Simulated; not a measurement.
# Co9Er3, a composed functional +U: a self-consistent calculation at fixed positions

Program: an electronic-structure code (development build), plane waves with its own PAW datasets. The cell is strained, with displaced atoms. It was generated, and needn't be a real material.

## Input

Lengths are in Å, energies in eV and positions fractional. Keys for the starting density, mixing and convergence are left out.

```yaml
crystal:
  lattice:
    - [5.109845, -0.020579, 0.012113]
    - [-2.572744, 4.444313, -0.093996]
    - [-2.540677, 1.319068, 8.37565]
  atoms:
    - { symbol: Co, position: [0.55373, 0.424528, 0.233558] }
    - { symbol: Co, position: [0.515262, 0.871087, 0.201885] }
    - { symbol: Co, position: [0.062342, 0.427339, 0.24019] }
    - { symbol: Co, position: [0.433814, 0.549913, 0.789731] }
    - { symbol: Co, position: [0.927815, 0.581135, 0.732283] }
    - { symbol: Co, position: [0.3894, 0.053251, 0.789937] }
    - { symbol: Er, position: [0.219592, 0.898455, 0.420193] }
    - { symbol: Er, position: [0.890581, 0.134274, 0.57414] }
    - { symbol: Co, position: [0.36357, 0.690241, 0.991937] }
    - { symbol: Co, position: [0.654166, 0.383227, 0.960798] }
    - { symbol: Co, position: [0.513, 0.514074, 0.51676] }
    - { symbol: Er, position: [0.000451, 0.966228, 0.023344] }
kpoints:
  mp_grid: { grid: [4, 4, 2], shift: [0.5, 0.0, 0.0] }
magnetization:
  spin_polarized: false
scf:
  occupations: { method: fermi_dirac }
hamiltonian:
  pseudopotentials: { kind: paw }
  xc:
    exchange: { pbe: { weight: 1.0, kappa: 0.868, mu: 0.1516 } }
    correlation: lda
  hubbard:
    projectors: all-electron-ortho-atomic
    sites:
      - { species: Co, l: d, u_eff: 3.26 }
      - { species: Er, l: f, u_eff: 3.05 }
basis:
  ecutwfc: 420
```

## Result

- Free energy: -82361.8946 eV per cell, -6863.4912 eV per atom (its zero depends on the PAW datasets)
- Energy extrapolated to zero smearing: -82361.5275 eV per cell
- Valence electrons: 219
- k-points at the start of the run: 16
- Spin: not polarised

Electrons near each atom are the smooth valence density's integral over a sphere (radii in Å: Co 1.39, Er 1.40). The spheres may overlap, only waves up to 11 Å⁻¹ are summed, and the values aren't ionic charges.

| Atom | Electrons |
|---|---|
| Co 1 | 16.66 |
| Co 2 | 16.94 |
| Co 3 | 16.62 |
| Co 4 | 17.37 |
| Co 5 | 16.70 |
| Co 6 | 16.89 |
| Er 7 | 20.11 |
| Er 8 | 20.08 |
| Co 9 | 17.18 |
| Co 10 | 17.32 |
| Co 11 | 16.57 |
| Er 12 | 20.10 |

Eigenvalues of the Hubbard occupation matrices (for one spin):

- Co 1 3d: 0.64 0.73 0.84 0.89 0.92
- Co 2 3d: 0.73 0.74 0.79 0.86 0.89
- Co 3 3d: 0.62 0.74 0.85 0.89 0.91
- Co 4 3d: 0.68 0.75 0.77 0.87 0.92
- Co 5 3d: 0.65 0.73 0.79 0.90 0.92
- Co 6 3d: 0.64 0.70 0.85 0.89 0.92
- Er 7 4f: 0.01 0.96 0.96 0.98 0.99 0.99 0.99
- Er 8 4f: 0.01 0.96 0.96 0.97 0.99 0.99 0.99
- Co 9 3d: 0.70 0.71 0.83 0.85 0.91
- Co 10 3d: 0.68 0.73 0.83 0.86 0.91
- Co 11 3d: 0.64 0.68 0.88 0.90 0.91
- Er 12 4f: 0.01 0.94 0.96 0.97 0.99 0.99 1.00

Long-wave Fourier components of the smooth valence density, as its integral over the cell times exp(-iG·r), in electrons:

| h k l | d, Å | Re | Im |
|---|---|---|---|
| 0 0 1 | 8.406 | 13.6 | 2.58 |
| 0 1 0 | 4.394 | -16.8 | 10.5 |
| 1 -1 -1 | 4.357 | -13.5 | -8.53 |
| 1 0 0 | 4.334 | -24.2 | -12.2 |
| 1 -1 0 | 4.221 | 2.57 | -6.38 |
| 0 0 2 | 4.203 | -2.38 | -1.34 |
| 1 0 -1 | 4.185 | -6.40 | -0.64 |
| 0 1 1 | 4.129 | -1.65 | 5.32 |
| 0 1 -1 | 3.695 | -7.45 | 14.1 |
| 1 -1 -2 | 3.591 | -4.75 | 10.8 |
| 1 0 1 | 3.588 | -18.6 | 1.69 |
| 1 -1 1 | 3.374 | 11.0 | 2.24 |
| 1 0 -2 | 3.347 | -11.5 | 22.8 |
| 0 1 2 | 3.265 | 20.2 | 1.22 |

This state isn't known to be the ground state.
